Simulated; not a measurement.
# H4O8Se2, r2SCAN: a self-consistent calculation at fixed positions

Program: an electronic-structure code (development build), plane waves with its own PAW datasets. The cell is a known structure type with other elements put in, at an estimated volume. It was generated, and needn't be a real material.

## Input

Lengths are in Å, energies in eV and positions fractional. Keys for the starting density, mixing and convergence are left out.

```yaml
crystal:
  lattice:
    - [4.191214, 2.594956, 0.0]
    - [4.191214, -2.594956, 0.0]
    - [-0.965394, -2.594956, -8.641643]
  atoms:
    - { symbol: H, position: [0.3394, 0.8033, 0.8539] }
    - { symbol: H, position: [0.8428, 0.5145, 0.6461] }
    - { symbol: H, position: [0.6606, 0.1967, 0.1461] }
    - { symbol: H, position: [0.1572, 0.4855, 0.3539] }
    - { symbol: O, position: [0.6008, 0.908, 0.8256] }
    - { symbol: O, position: [0.7664, 0.2248, 0.6744] }
    - { symbol: O, position: [0.3992, 0.092, 0.1744] }
    - { symbol: O, position: [0.2336, 0.7752, 0.3256] }
    - { symbol: Se, position: [0.8261, 0.9239, 0.75] }
    - { symbol: Se, position: [0.1739, 0.0761, 0.25] }
    - { symbol: O, position: [0.167, 0.7551, 0.8797] }
    - { symbol: O, position: [0.8652, 0.7127, 0.6203] }
    - { symbol: O, position: [0.833, 0.2449, 0.1203] }
    - { symbol: O, position: [0.1348, 0.2873, 0.3797] }
kpoints:
  mp_grid: { grid: [4, 4, 2], shift: [0.0, 0.0, 0.5] }
magnetization:
  spin_polarized: false
scf:
  occupations: { method: fermi_dirac, width: 0.0235 }
  lower_state_search: "off"
hamiltonian:
  pseudopotentials: { kind: paw }
  xc: r2scan
basis:
  ecutwfc: 500
```

## Result

- Free energy: -15554.6383 eV per cell, -1111.0456 eV per atom (its zero depends on the PAW datasets)
- Energy extrapolated to zero smearing: -15554.6383 eV per cell
- Valence electrons: 84
- k-points at the start of the run: 16
- Spin: not polarised

Electrons near each atom are the smooth valence density's integral over a sphere (radii in Å: H 0.66, O 0.95, Se 1.40). The spheres may overlap, only waves up to 11 Å⁻¹ are summed, and the values aren't ionic charges.

| Atom | Electrons |
|---|---|
| H 1 | 0.84 |
| H 2 | 0.84 |
| H 3 | 0.84 |
| H 4 | 0.84 |
| O 5 | 6.12 |
| O 6 | 6.12 |
| O 7 | 6.12 |
| O 8 | 6.12 |
| Se 9 | 20.40 |
| Se 10 | 20.40 |
| O 11 | 6.02 |
| O 12 | 6.02 |
| O 13 | 6.02 |
| O 14 | 6.02 |

Long-wave Fourier components of the smooth valence density, as its integral over the cell times exp(-iG·r), in electrons:

| h k l | d, Å | Re | Im |
|---|---|---|---|
| 0 1 0 | 4.330 | 29.8 | 0.00 |
| 1 0 -1 | 4.330 | 29.8 | 0.00 |
| 0 0 2 | 4.321 | -36.6 | 0.00 |
| 0 1 1 | 4.210 | -16.1 | 0.00 |
| 1 0 0 | 4.210 | 16.1 | 0.00 |
| 1 1 -1 | 3.927 | 34.8 | 0.00 |
| 0 1 -1 | 3.603 | 26.8 | 0.00 |
| 1 0 -2 | 3.603 | -26.8 | 0.00 |
| 1 1 1 | 3.599 | -24.7 | 0.00 |
| 0 1 2 | 3.404 | -38.7 | 0.00 |
| 1 0 1 | 3.404 | -38.7 | 0.00 |
| 0 1 -2 | 2.800 | -11.1 | 0.00 |
| 1 0 -3 | 2.800 | -11.1 | 0.00 |
| 0 1 3 | 2.645 | -12.4 | 0.00 |

This state isn't known to be the ground state.
